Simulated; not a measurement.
# FeVF5, PBEsol +U: a self-consistent calculation at fixed positions

Program: an electronic-structure code (development build), plane waves with its own PAW datasets. The cell is a known structure type with other elements put in, at an estimated volume. It was generated, and needn't be a real material.

## Input

Lengths are in Å, energies in eV and positions fractional. Keys for the starting density, mixing and convergence are left out.

```yaml
crystal:
  lattice:
    - [0.0, 0.0, 3.60234]
    - [3.761374, -3.140681, 1.80117]
    - [3.761374, 3.140681, -1.80117]
  atoms:
    - { symbol: Fe, position: [0.0, 0.0, 0.0], spin: 4, spin_axis: [0.92576, -0.36004, 0.11546] }
    - { symbol: V, position: [0.0, 0.5, 0.5], spin: 2, spin_axis: [-0.21706, -0.22292, 0.95036] }
    - { symbol: F, position: [0.0, 0.742, 0.742] }
    - { symbol: F, position: [0.0, 0.258, 0.258] }
    - { symbol: F, position: [0.5, 0.5, 0.5] }
    - { symbol: F, position: [0.709, 0.791, 0.209] }
    - { symbol: F, position: [0.291, 0.209, 0.791] }
kpoints:
  mp_grid: { grid: [6, 4, 4], shift: [0.5, 0.0, 0.0] }
magnetization:
  noncollinear: true
  spin_orbit: false
scf:
  occupations: { method: fermi_dirac }
hamiltonian:
  pseudopotentials: { kind: paw }
  xc: pbesol
  hubbard:
    projectors: all-electron-ortho-atomic
    sites:
      - { species: Fe, l: d, u_eff: 3.24 }
      - { species: V, l: d, u_eff: 5.87 }
basis:
  ecutwfc: 420
```

## Result

- Free energy: -11334.4727 eV per cell, -1619.2104 eV per atom (its zero depends on the PAW datasets)
- Energy extrapolated to zero smearing: -11334.4727 eV per cell
- Valence electrons: 64
- k-points at the start of the run: 48
- Spin: spinor wavefunctions
- Total spin moment of the cell: about (1.8, -0.4, -0.7) μB

Electrons near each atom are the smooth valence density's integral over a sphere (radii in Å: Fe 1.40, V 1.40, F 0.96). The spheres may overlap, only waves up to 11 Å⁻¹ are summed, and the values aren't ionic charges. The spin moments are the program's own, under a smooth weight round each atom that overlaps its neighbours', so an atom can show some of a neighbour's spin and they needn't add up to the total.

| Atom | Electrons | Spin moment (x, y, z), μB |
|---|---|---|
| Fe 1 | 15.25 | 3.19, -0.70, -1.31 |
| V 2 | 14.37 | -1.50, 0.33, 0.62 |
| F 3 | 6.80 | 0.08, -0.02, -0.03 |
| F 4 | 6.80 | 0.08, -0.02, -0.03 |
| F 5 | 6.89 | -0.33, 0.07, 0.14 |
| F 6 | 6.77 | -0.01, 0.00, 0.01 |
| F 7 | 6.77 | -0.01, 0.00, 0.01 |

Eigenvalues of the Hubbard occupation matrices (spin and orbital together):

- Fe 1 3d: 0.03 0.04 0.05 0.10 0.99 0.99 1.00 1.00 1.00 1.00
- V 2 3d: 0.07 0.08 0.09 0.11 0.19 0.19 0.20 0.21 0.99 0.99

Long-wave Fourier components of the smooth valence density, as its integral over the cell times exp(-iG·r), in electrons:

| h k l | d, Å | Re | Im |
|---|---|---|---|
| 0 0 1 | 4.822 | -0.67 | 0.00 |
| 0 1 0 | 4.822 | -0.67 | 0.00 |
| 0 1 1 | 3.761 | 27.9 | 0.00 |
| 1 0 -1 | 3.249 | -3.16 | 0.00 |
| 1 1 0 | 3.249 | -3.16 | 0.00 |
| 0 1 -1 | 3.141 | 26.9 | 0.00 |
| 1 0 0 | 3.125 | 22.6 | 0.00 |
| 1 1 -1 | 3.125 | 22.5 | 0.00 |
| 0 0 2 | 2.411 | 3.82 | 0.00 |
| 0 2 0 | 2.411 | 3.82 | 0.00 |
| 1 0 -2 | 2.404 | 0.16 | 0.00 |
| 1 1 1 | 2.404 | 0.20 | 0.00 |
| 1 2 0 | 2.404 | 0.16 | 0.00 |
| 1 -1 -1 | 2.404 | 0.20 | 0.00 |

This state isn't known to be the ground state.
